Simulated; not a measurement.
# Pb6Pr2Al6, a composed functional: a self-consistent calculation at fixed positions

Program: an electronic-structure code (development build), plane waves with its own PAW datasets. The cell is a known structure type with other elements put in, at an estimated volume. It was generated, and needn't be a real material.

## Input

Lengths are in Å, energies in eV and positions fractional. Keys for the starting density, mixing and convergence are left out.

```yaml
crystal:
  lattice:
    - [4.212223, 0.0, 0.0]
    - [-2.106111, 3.647898, 0.0]
    - [0.0, 0.0, 21.06237]
  atoms:
    - { symbol: Pb, position: [0.3333, 0.6667, 0.25] }
    - { symbol: Pb, position: [0.6666, 0.3333, 0.75] }
    - { symbol: Pb, position: [0.3333, 0.6667, 0.5876] }
    - { symbol: Pb, position: [0.6666, 0.3333, 0.0876] }
    - { symbol: Pb, position: [0.3333, 0.6667, 0.9124] }
    - { symbol: Pb, position: [0.6667, 0.3334, 0.4124] }
    - { symbol: Pr, position: [0.0, 0.0, 0.0] }
    - { symbol: Pr, position: [0.0, 0.0, 0.5] }
    - { symbol: Al, position: [0.3333, 0.6667, 0.1293] }
    - { symbol: Al, position: [0.6666, 0.3333, 0.6293] }
    - { symbol: Al, position: [0.3333, 0.6667, 0.3707] }
    - { symbol: Al, position: [0.6667, 0.3334, 0.8707] }
    - { symbol: Al, position: [0.3333, 0.6667, 0.75] }
    - { symbol: Al, position: [0.6666, 0.3333, 0.25] }
kpoints:
  mp_grid: { grid: [5, 5, 1], shift: [0.0, 0.0, 0.5] }
magnetization:
  spin_polarized: false
scf:
  occupations: { method: fermi_dirac, width: 0.0265 }
  lower_state_search: standard
hamiltonian:
  pseudopotentials: { kind: paw }
  xc: { exchange: r2scan, correlation: pbesol }
basis:
  ecutwfc: 500
```

## Result

- Free energy: -88777.6046 eV per cell, -6341.2575 eV per atom (its zero depends on the PAW datasets)
- Energy extrapolated to zero smearing: -88777.5985 eV per cell
- Valence electrons: 128
- k-points at the start of the run: 13
- Spin: not polarised

Electrons near each atom are the smooth valence density's integral over a sphere (radii in Å: Pb 1.40, Pr 1.40, Al 1.40). The spheres may overlap, only waves up to 11 Å⁻¹ are summed, and the values aren't ionic charges.

| Atom | Electrons |
|---|---|
| Pb 1 | 12.74 |
| Pb 2 | 12.74 |
| Pb 3 | 12.55 |
| Pb 4 | 12.55 |
| Pb 5 | 12.55 |
| Pb 6 | 12.55 |
| Pr 7 | 10.53 |
| Pr 8 | 10.53 |
| Al 9 | 2.29 |
| Al 10 | 2.29 |
| Al 11 | 2.29 |
| Al 12 | 2.29 |
| Al 13 | 2.38 |
| Al 14 | 2.38 |

Long-wave Fourier components of the smooth valence density, as its integral over the cell times exp(-iG·r), in electrons:

| h k l | d, Å | Re | Im |
|---|---|---|---|
| 0 0 2 | 10.531 | 15.7 | 0.00 |
| 0 0 4 | 5.266 | 11.5 | 0.00 |
| 0 1 0 | 3.648 | -15.8 | 0.00 |
| 1 0 0 | 3.648 | -15.8 | -0.01 |
| 1 -1 0 | 3.648 | -15.8 | -0.01 |
| 0 1 1 | 3.594 | 0.05 | 0.00 |
| 0 1 -1 | 3.594 | -0.04 | 0.00 |
| 1 0 1 | 3.594 | -0.05 | 0.00 |
| 1 0 -1 | 3.594 | 0.04 | 0.00 |
| 1 -1 1 | 3.594 | 0.05 | 0.00 |
| 1 -1 -1 | 3.594 | -0.05 | 0.00 |
| 0 0 6 | 3.510 | -39.9 | 0.00 |
| 0 1 2 | 3.447 | 14.9 | 0.00 |
| 0 1 -2 | 3.447 | 14.9 | 0.01 |

This state isn't known to be the ground state.
